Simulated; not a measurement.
# PbLi2Ag, PBE with spin-orbit coupling: a self-consistent calculation at fixed positions

Program: an electronic-structure code (development build), plane waves with its own PAW datasets. The cell is a known structure type with other elements put in, at an estimated volume. It was generated, and needn't be a real material.

## Input

Lengths are in Å, energies in eV and positions fractional. Keys for the starting density, mixing and convergence are left out.

```yaml
crystal:
  lattice:
    - [0.0, 3.289044, 3.289044]
    - [3.289044, 0.0, 3.289044]
    - [3.289044, 3.289044, 0.0]
  atoms:
    - { symbol: Pb, position: [0.0, 0.0, 0.0] }
    - { symbol: Li, position: [0.25, 0.25, 0.25] }
    - { symbol: Li, position: [0.5, 0.5, 0.5] }
    - { symbol: Ag, position: [0.75, 0.75, 0.75] }
kpoints:
  mp_grid: { grid: [5, 5, 5], shift: [0.0, 0.0, 0.0] }
magnetization:
  noncollinear: true
  spin_orbit: true
scf:
  occupations: { method: fermi_dirac }
hamiltonian:
  pseudopotentials: { kind: paw_fr }
  xc: pbe
basis:
  ecutwfc: 420
```

## Result

- Free energy: -19948.4810 eV per cell, -4987.1203 eV per atom (its zero depends on the PAW datasets)
- Energy extrapolated to zero smearing: -19948.4624 eV per cell
- Valence electrons: 39
- k-points at the start of the run: 10
- Spin: spinor wavefunctions, with every site's spin moment under 0.01 μB

Electrons near each atom are the smooth valence density's integral over a sphere (radii in Å: Pb 1.40, Li 1.40, Ag 1.40). The spheres may overlap, only waves up to 11 Å⁻¹ are summed, and the values aren't ionic charges.

| Atom | Electrons |
|---|---|
| Pb 1 | 12.20 |
| Li 2 | 2.72 |
| Li 3 | 2.66 |
| Ag 4 | 18.12 |

Long-wave Fourier components of the smooth valence density, as the integral over the cell of the density times exp(-iG·r), in electrons:

| h k l | d, Å | Re | Im |
|---|---|---|---|
| 0 0 1 | 3.798 | 7.18 | 12.5 |
| 0 1 0 | 3.798 | 7.18 | 12.5 |
| 1 0 0 | 3.798 | 7.18 | 12.5 |
| 1 1 1 | 3.798 | 7.18 | -12.5 |
| 0 1 1 | 3.289 | -5.21 | 0.00 |
| 1 0 1 | 3.289 | -5.21 | 0.00 |
| 1 1 0 | 3.289 | -5.21 | 0.00 |
| 0 1 -1 | 2.326 | 18.6 | 0.00 |
| 1 0 -1 | 2.326 | 18.6 | 0.00 |
| 1 1 2 | 2.326 | 18.6 | 0.00 |
| 1 2 1 | 2.326 | 18.6 | 0.00 |
| 1 -1 0 | 2.326 | 18.6 | 0.00 |
| 2 1 1 | 2.326 | 18.6 | 0.00 |
| 0 1 2 | 1.983 | 2.67 | -6.74 |

This state isn't known to be the ground state.
